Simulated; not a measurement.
# Au8I4O4, LDA: a self-consistent calculation at fixed positions

Program: an electronic-structure code (development build), plane waves with its own PAW datasets. The cell is a known structure type with other elements put in, then strained and with its atoms displaced. It was generated, and needn't be a real material.

## Input

Lengths are in Å, energies in eV and positions fractional. Keys for the starting density, mixing and convergence are left out.

```yaml
crystal:
  lattice:
    - [0.009215, 6.405411, 0.000633]
    - [8.077971, -3.191087, -0.01816]
    - [1.251724, 0.001185, -6.034323]
  atoms:
    - { symbol: Au, position: [0.786057, 0.860047, 0.781947] }
    - { symbol: Au, position: [0.909336, 0.151579, 0.69533] }
    - { symbol: Au, position: [0.239986, 0.174986, 0.19804] }
    - { symbol: Au, position: [0.093316, 0.848212, 0.324569] }
    - { symbol: Au, position: [0.359908, 0.49833, 0.772368] }
    - { symbol: Au, position: [0.850823, 0.487212, 0.735648] }
    - { symbol: Au, position: [0.643991, 0.519779, 0.20419] }
    - { symbol: Au, position: [0.122113, 0.498267, 0.284303] }
    - { symbol: I, position: [0.452177, 0.24542, 0.662191] }
    - { symbol: I, position: [0.186235, 0.754884, 0.833822] }
    - { symbol: I, position: [0.546445, 0.767582, 0.326654] }
    - { symbol: I, position: [0.781201, 0.221518, 0.157832] }
    - { symbol: O, position: [0.655624, 0.618421, 0.816488] }
    - { symbol: O, position: [0.062998, 0.41923, 0.693858] }
    - { symbol: O, position: [0.342337, 0.382618, 0.176073] }
    - { symbol: O, position: [0.937941, 0.58647, 0.362262] }
kpoints:
  mp_grid: { grid: [3, 3, 3], shift: [0.5, 0.0, 0.5] }
magnetization:
  spin_polarized: false
scf:
  occupations: { method: fermi_dirac }
  lower_state_search: "off"
hamiltonian:
  pseudopotentials: { kind: paw }
  xc: lda
basis:
  ecutwfc: 420
```

## Result

- Free energy: -134542.1899 eV per cell, -8408.8869 eV per atom (its zero depends on the PAW datasets)
- Energy extrapolated to zero smearing: -134542.0208 eV per cell
- Valence electrons: 244
- k-points at the start of the run: 14
- Spin: not polarised

Electrons near each atom are the smooth valence density's integral over a sphere (radii in Å: Au 1.40, I 1.40, O 0.95). The spheres may overlap, only waves up to 11 Å⁻¹ are summed, and the values aren't ionic charges.

| Atom | Electrons |
|---|---|
| Au 1 | 18.18 |
| Au 2 | 17.99 |
| Au 3 | 18.65 |
| Au 4 | 17.83 |
| Au 5 | 18.51 |
| Au 6 | 18.66 |
| Au 7 | 18.19 |
| Au 8 | 18.43 |
| I 9 | 15.07 |
| I 10 | 15.04 |
| I 11 | 15.04 |
| I 12 | 15.00 |
| O 13 | 5.83 |
| O 14 | 6.01 |
| O 15 | 6.05 |
| O 16 | 5.88 |

Long-wave Fourier components of the smooth valence density, as its integral over the cell times exp(-iG·r), in electrons:

| h k l | d, Å | Re | Im |
|---|---|---|---|
| 0 1 0 | 7.910 | -43.2 | -1.34 |
| 0 0 1 | 6.032 | -2.36 | 3.16 |
| 1 0 0 | 5.943 | 18.4 | 2.21 |
| 1 -1 0 | 5.931 | 15.1 | 0.53 |
| 0 1 1 | 5.356 | -2.80 | -4.53 |
| 1 0 1 | 4.406 | -26.7 | 6.81 |
| 1 -1 -1 | 4.402 | 19.7 | -0.28 |
| 0 1 -1 | 4.382 | -2.87 | -2.52 |
| 1 0 -1 | 4.079 | 12.4 | -1.83 |
| 1 1 0 | 4.077 | 7.97 | 5.22 |
| 1 -1 1 | 4.075 | -7.52 | 1.11 |
| 1 -2 0 | 4.066 | 6.03 | 3.92 |
| 0 2 0 | 3.955 | -6.34 | 0.09 |
| 0 2 1 | 3.671 | -5.32 | 0.96 |

This state isn't known to be the ground state.
